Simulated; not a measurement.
# ErCu2Si2, r2SCAN +U: a self-consistent calculation at fixed positions

Program: an electronic-structure code (development build), plane waves with its own PAW datasets. The cell is a known structure type with other elements put in, at an estimated volume. It was generated, and needn't be a real material.

## Input

Lengths are in Å, energies in eV and positions fractional. Keys for the starting density, mixing and convergence are left out.

```yaml
crystal:
  lattice:
    - [0.0, 3.97862035, 0.0]
    - [3.97862035, 0.0, 0.0]
    - [1.98931068, 1.98931068, -4.98303184]
  atoms:
    - { symbol: Er, position: [0.0, 0.0, 0.0], spin: 3.0 }
    - { symbol: Cu, position: [0.75, 0.25, 0.5], spin: 1.0 }
    - { symbol: Cu, position: [0.25, 0.75, 0.5], spin: 1.0 }
    - { symbol: Si, position: [0.3745, 0.3745, 0.251], spin: 0.0 }
    - { symbol: Si, position: [0.6255, 0.6255, 0.749], spin: 0.0 }
kpoints:
  mp_grid: { grid: [5, 5, 4], shift: [0.0, 0.0, 0.0] }
magnetization:
  spin_polarized: true
scf:
  occupations: { method: fermi_dirac }
hamiltonian:
  pseudopotentials: { kind: paw }
  xc: r2scan
  hubbard:
    projectors: all-electron-ortho-atomic
    sites: [{ species: Er, l: f, u_eff: 6.84 }]
basis:
  ecutwfc: 500
```

## Result

- Free energy: -26643.0034 eV per cell, -5328.6007 eV per atom (its zero depends on the PAW datasets)
- Energy extrapolated to zero smearing: -26642.9828 eV per cell
- Valence electrons: 68
- k-points at the start of the run: 51 (the crystal's symmetry wasn't imposed)
- Spin: collinear
- Total spin moment of the cell: about 3.1 μB

Electrons near each atom are the smooth valence density's integral over a sphere (radii in Å: Er 1.40, Cu 1.40, Si 1.40). The spheres may overlap, only waves up to 11 Å⁻¹ are summed, and the values aren't ionic charges. The spin moments are the program's own, from other spheres that don't overlap.

| Atom | Electrons | Spin moment, μB |
|---|---|---|
| Er 1 | 19.77 | 3.06 |
| Cu 2 | 18.90 | -0.01 |
| Cu 3 | 18.90 | -0.01 |
| Si 4 | 3.61 | -0.01 |
| Si 5 | 3.61 | -0.01 |

Eigenvalues of the Hubbard occupation matrices (spin up; spin down):

- Er 1 4f: 1.00 1.00 1.00 1.00 1.00 1.00 1.00; 0.00 0.00 0.00 1.00 1.00 1.00 1.00

Long-wave Fourier components of the smooth valence density, as its integral over the cell times exp(-iG·r), in electrons:

| h k l | d, Å | Re | Im |
|---|---|---|---|
| 0 0 1 | 4.983 | -15.9 | 0.00 |
| 0 1 1 | 3.695 | 13.7 | 0.00 |
| 1 0 1 | 3.695 | 13.7 | 0.00 |
| 0 1 0 | 3.695 | 13.7 | 0.00 |
| 1 0 0 | 3.695 | 13.7 | 0.00 |
| 1 -1 0 | 2.813 | -12.9 | 0.00 |
| 1 1 1 | 2.813 | -12.9 | 0.00 |
| 0 1 2 | 2.550 | 13.5 | 0.00 |
| 1 0 2 | 2.550 | 13.5 | 0.00 |
| 0 1 -1 | 2.550 | 13.5 | 0.00 |
| 1 0 -1 | 2.550 | 13.5 | 0.00 |
| 0 0 2 | 2.491 | 37.8 | 0.00 |
| 1 1 2 | 2.450 | 38.4 | 0.00 |
| 1 -1 1 | 2.450 | 38.4 | 0.00 |

This state isn't known to be the ground state. An open f shell has many self-consistent states, and a run often ends in a higher one.
